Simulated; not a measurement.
# Lu2Al2F8O4, r2SCAN: a self-consistent calculation at fixed positions

Program: an electronic-structure code (development build), plane waves with its own PAW datasets. The cell is a known structure type with other elements put in, then strained and with its atoms displaced. It was generated, and needn't be a real material.

## Input

Lengths are in Å, energies in eV and positions fractional. Keys for the starting density, mixing and convergence are left out.

```yaml
crystal:
  lattice:
    - [5.192407, 0.053153, 0.029207]
    - [-2.387552, 6.503318, 0.053291]
    - [-0.599202, -1.618332, 6.87791]
  atoms:
    - { symbol: Lu, position: [0.348952, 0.389997, 0.230285] }
    - { symbol: Lu, position: [0.631827, 0.614548, 0.766904] }
    - { symbol: Al, position: [0.990718, 0.828197, 0.336367] }
    - { symbol: Al, position: [0.002743, 0.165574, 0.668416] }
    - { symbol: F, position: [0.240587, 0.683181, 0.295328] }
    - { symbol: F, position: [0.786776, 0.316438, 0.708739] }
    - { symbol: F, position: [0.209437, 0.022981, 0.210648] }
    - { symbol: F, position: [0.802795, 0.980637, 0.788294] }
    - { symbol: F, position: [0.728536, 0.67612, 0.114984] }
    - { symbol: F, position: [0.274644, 0.340829, 0.884402] }
    - { symbol: F, position: [0.237033, 0.379626, 0.546618] }
    - { symbol: F, position: [0.745597, 0.630338, 0.45322] }
    - { symbol: O, position: [0.799883, 0.253402, 0.154446] }
    - { symbol: O, position: [0.213134, 0.750758, 0.841815] }
    - { symbol: O, position: [0.215189, 0.993144, 0.586228] }
    - { symbol: O, position: [0.787191, 0.011985, 0.415094] }
kpoints:
  mp_grid: { grid: [4, 3, 3], shift: [0.0, 0.0, 0.0] }
magnetization:
  spin_polarized: false
scf:
  occupations: { method: methfessel_paxton, width: 0.015 }
  lower_state_search: "off"
hamiltonian:
  pseudopotentials: { kind: paw }
  xc: r2scan
basis:
  ecutwfc: 500
```

## Result

- Free energy: -39330.4453 eV per cell, -2458.1528 eV per atom (its zero depends on the PAW datasets)
- Energy extrapolated to zero smearing: -39330.4455 eV per cell
- Valence electrons: 136
- k-points at the start of the run: 19
- Spin: not polarised

Electrons near each atom are the smooth valence density's integral over a sphere (radii in Å: Lu 1.40, Al 1.40, F 0.96, O 0.95). The spheres may overlap, only waves up to 11 Å⁻¹ are summed, and the values aren't ionic charges.

| Atom | Electrons |
|---|---|
| Lu 1 | 22.48 |
| Lu 2 | 22.44 |
| Al 3 | 3.41 |
| Al 4 | 3.91 |
| F 5 | 6.76 |
| F 6 | 6.78 |
| F 7 | 6.75 |
| F 8 | 6.78 |
| F 9 | 6.76 |
| F 10 | 6.76 |
| F 11 | 6.76 |
| F 12 | 6.78 |
| O 13 | 5.25 |
| O 14 | 5.25 |
| O 15 | 5.50 |
| O 16 | 5.49 |

Long-wave Fourier components of the smooth valence density, as its integral over the cell times exp(-iG·r), in electrons:

| h k l | d, Å | Re | Im |
|---|---|---|---|
| 0 0 1 | 6.897 | -3.48 | 0.26 |
| 0 1 0 | 6.370 | -28.6 | 0.79 |
| 0 1 -1 | 5.290 | 9.24 | -0.46 |
| 1 0 0 | 4.836 | -14.0 | -1.96 |
| 1 -1 0 | 4.753 | 46.6 | 5.58 |
| 1 0 -1 | 4.277 | 23.1 | 0.29 |
| 0 1 1 | 4.241 | -18.6 | -0.25 |
| 1 -1 1 | 3.938 | 1.78 | -0.08 |
| 1 -1 -1 | 3.889 | 1.95 | -0.29 |
| 1 0 1 | 3.704 | -32.7 | -0.82 |
| 0 0 2 | 3.449 | -44.7 | -0.58 |
| 0 1 -2 | 3.355 | 32.9 | -0.21 |
| 1 1 0 | 3.324 | 5.38 | -1.10 |
| 1 1 -1 | 3.288 | -25.2 | -1.39 |

This state isn't known to be the ground state.
